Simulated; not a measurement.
# Y2In4P4, PBE: a self-consistent calculation at fixed positions

Program: an electronic-structure code (development build), plane waves with its own PAW datasets. The cell is a known structure type with other elements put in, then strained and with its atoms displaced. It was generated, and needn't be a real material.

## Input

Lengths are in Å, energies in eV and positions fractional. Keys for the starting density, mixing and convergence are left out.

```yaml
crystal:
  lattice:
    - [2.060134, 3.570309, -0.012248]
    - [-2.058507, 3.56937, -0.004718]
    - [-0.032593, -0.042396, 17.759201]
  atoms:
    - { symbol: "Y", position: [0.049198, 0.978108, 0.505633] }
    - { symbol: "Y", position: [0.017319, 0.974091, 0.003256] }
    - { symbol: In, position: [0.692419, 0.659415, 0.334213] }
    - { symbol: In, position: [0.376371, 0.290404, 0.829085] }
    - { symbol: In, position: [0.641506, 0.677077, 0.167876] }
    - { symbol: In, position: [0.345246, 0.330058, 0.671219] }
    - { symbol: P, position: [0.30386, 0.306956, 0.403935] }
    - { symbol: P, position: [0.666872, 0.693041, 0.894973] }
    - { symbol: P, position: [0.358084, 0.276677, 0.095783] }
    - { symbol: P, position: [0.646803, 0.698614, 0.599875] }
kpoints:
  mp_grid: { grid: [5, 5, 1], shift: [0.0, 0.0, 0.5] }
magnetization:
  spin_polarized: false
scf:
  occupations: { method: fermi_dirac }
  lower_state_search: "off"
hamiltonian:
  pseudopotentials: { kind: paw }
  xc: pbe
basis:
  ecutwfc: 420
```

## Result

- Free energy: -33116.3427 eV per cell, -3311.6343 eV per atom (its zero depends on the PAW datasets)
- Energy extrapolated to zero smearing: -33116.2183 eV per cell
- Valence electrons: 94
- k-points at the start of the run: 13
- Spin: not polarised

Electrons near each atom are the smooth valence density's integral over a sphere (radii in Å: Y 1.40, In 1.40, P 1.39). The spheres may overlap, only waves up to 11 Å⁻¹ are summed, and the values aren't ionic charges.

| Atom | Electrons |
|---|---|
| Y 1 | 8.84 |
| Y 2 | 8.81 |
| In 3 | 11.46 |
| In 4 | 11.50 |
| In 5 | 11.45 |
| In 6 | 11.45 |
| P 7 | 4.54 |
| P 8 | 4.53 |
| P 9 | 4.57 |
| P 10 | 4.55 |

Long-wave Fourier components of the smooth valence density, as its integral over the cell times exp(-iG·r), in electrons:

| h k l | d, Å | Re | Im |
|---|---|---|---|
| 0 0 1 | 17.759 | -0.21 | 0.81 |
| 0 0 2 | 8.880 | 0.16 | -0.82 |
| 0 0 3 | 5.920 | -0.32 | -1.67 |
| 0 0 4 | 4.440 | -13.0 | -1.76 |
| 1 1 0 | 3.570 | -11.3 | -0.89 |
| 1 0 0 | 3.568 | -12.7 | -1.17 |
| 0 1 0 | 3.567 | -5.50 | 0.89 |
| 0 0 5 | 3.552 | 0.51 | 0.69 |
| 1 1 -1 | 3.503 | 22.4 | 0.65 |
| 1 0 -1 | 3.502 | -21.2 | 3.91 |
| 0 1 1 | 3.498 | 22.9 | 1.33 |
| 1 1 1 | 3.497 | -20.8 | 1.98 |
| 0 1 -1 | 3.497 | -19.5 | -1.84 |
| 1 0 1 | 3.495 | 17.5 | -1.09 |

This state isn't known to be the ground state.
